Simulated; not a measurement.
# CrSe, r2SCAN: a self-consistent calculation at fixed positions

Program: an electronic-structure code (development build), plane waves with its own PAW datasets. The cell is a known structure type with other elements put in, at an estimated volume. It was generated, and needn't be a real material.

## Input

Lengths are in Å, energies in eV and positions fractional. Keys for the starting density, mixing and convergence are left out.

```yaml
crystal:
  lattice:
    - [0.0, 2.644833, 2.644833]
    - [2.644833, 0.0, 2.644833]
    - [2.644833, 2.644833, 0.0]
  atoms:
    - { symbol: Cr, position: [0.0, 0.0, 0.0] }
    - { symbol: Se, position: [0.5, 0.5, 0.5] }
kpoints:
  mp_grid: { grid: [6, 6, 6], shift: [0.0, 0.0, 0.0] }
magnetization:
  spin_polarized: false
scf:
  occupations: { method: fermi_dirac }
  lower_state_search: "off"
hamiltonian:
  pseudopotentials: { kind: paw }
  xc: r2scan
basis:
  ecutwfc: 500
```

## Result

- Free energy: -8859.5859 eV per cell, -4429.7929 eV per atom (its zero depends on the PAW datasets)
- Energy extrapolated to zero smearing: -8859.4711 eV per cell
- Valence electrons: 30
- k-points at the start of the run: 16
- Spin: not polarised

Electrons near each atom are the smooth valence density's integral over a sphere (radii in Å: Cr 1.40, Se 1.40). The spheres may overlap, only waves up to 11 Å⁻¹ are summed, and the values aren't ionic charges.

| Atom | Electrons |
|---|---|
| Cr 1 | 13.06 |
| Se 2 | 15.24 |

Long-wave Fourier components of the smooth valence density, as the integral over the cell of the density times exp(-iG·r), in electrons:

| h k l | d, Å | Re | Im |
|---|---|---|---|
| 0 0 1 | 3.054 | -1.55 | 0.00 |
| 0 1 0 | 3.054 | -1.55 | 0.00 |
| 1 0 0 | 3.054 | -1.55 | 0.00 |
| 1 1 1 | 3.054 | -1.55 | 0.00 |
| 0 1 1 | 2.645 | 18.5 | 0.00 |
| 1 0 1 | 2.645 | 18.5 | 0.00 |
| 1 1 0 | 2.645 | 18.5 | 0.00 |
| 1 2 1 | 1.870 | 13.4 | 0.00 |
| 2 1 1 | 1.870 | 13.4 | 0.00 |
| 0 1 -1 | 1.870 | 13.4 | 0.00 |
| 1 0 -1 | 1.870 | 13.4 | 0.00 |
| 1 1 2 | 1.870 | 13.4 | 0.00 |
| 1 -1 0 | 1.870 | 13.4 | 0.00 |
| 1 2 2 | 1.595 | -1.03 | 0.00 |

This state isn't known to be the ground state. Spin polarisation was switched off, and a magnetic state may lie much lower.
